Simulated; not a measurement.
# Ba2Sb4, r2SCAN: a self-consistent calculation at fixed positions

Program: an electronic-structure code (development build), plane waves with its own PAW datasets. The cell matches entry 8100903 of the Crystallography Open Database, at 1.010 times its volume per atom.

## Input

Lengths are in Å, energies in eV and positions fractional. Keys for the starting density, mixing and convergence are left out.

```yaml
crystal:
  lattice:
    - [5.193375, 0.0, 0.0]
    - [0.0, 4.370702, 0.0]
    - [-1.895208, 0.0, 9.26969]
  atoms:
    - { symbol: Ba, position: [0.41978, 0.25, 0.2847] }
    - { symbol: Ba, position: [0.58022, 0.75, 0.7153] }
    - { symbol: Sb, position: [0.82881, 0.25, 0.02234] }
    - { symbol: Sb, position: [0.17119, 0.75, 0.97766] }
    - { symbol: Sb, position: [0.0391, 0.25, 0.6047] }
    - { symbol: Sb, position: [0.9609, 0.75, 0.3953] }
kpoints:
  mp_grid: { grid: [4, 4, 2], shift: [0.0, 0.0, 0.5] }
magnetization:
  spin_polarized: false
scf:
  occupations: { method: fermi_dirac, width: 0.0696 }
  lower_state_search: "off"
hamiltonian:
  pseudopotentials: { kind: paw }
  xc: r2scan
basis:
  ecutwfc: 500
```

## Result

- Free energy: -37930.7727 eV per cell, -6321.7955 eV per atom (its zero depends on the PAW datasets)
- Energy extrapolated to zero smearing: -37930.7619 eV per cell
- Valence electrons: 80
- k-points at the start of the run: 12
- Spin: not polarised

Electrons near each atom are the smooth valence density's integral over a sphere (radii in Å: Ba 1.40, Sb 1.40). The spheres may overlap, only waves up to 11 Å⁻¹ are summed, and the values aren't ionic charges.

| Atom | Electrons |
|---|---|
| Ba 1 | 7.37 |
| Ba 2 | 7.37 |
| Sb 3 | 13.09 |
| Sb 4 | 13.09 |
| Sb 5 | 13.12 |
| Sb 6 | 13.12 |

Long-wave Fourier components of the smooth valence density, as its integral over the cell times exp(-iG·r), in electrons:

| h k l | d, Å | Re | Im |
|---|---|---|---|
| 0 0 1 | 9.270 | 1.86 | 0.00 |
| 1 0 0 | 5.088 | 23.9 | 0.00 |
| 1 0 -1 | 4.893 | -5.30 | 0.00 |
| 0 0 2 | 4.635 | 17.4 | 0.00 |
| 1 0 1 | 4.125 | -3.59 | 0.00 |
| 0 1 1 | 3.953 | 0.35 | 0.00 |
| 0 1 -1 | 3.953 | -0.35 | 0.00 |
| 1 0 -2 | 3.829 | 20.4 | 0.00 |
| 1 1 0 | 3.315 | 8.49 | 0.00 |
| 1 -1 0 | 3.315 | -8.49 | 0.00 |
| 1 1 -1 | 3.260 | 4.48 | 0.00 |
| 1 -1 -1 | 3.260 | -4.48 | 0.00 |
| 0 1 2 | 3.180 | -20.2 | 0.00 |
| 0 1 -2 | 3.180 | 20.2 | 0.00 |

This state isn't known to be the ground state.
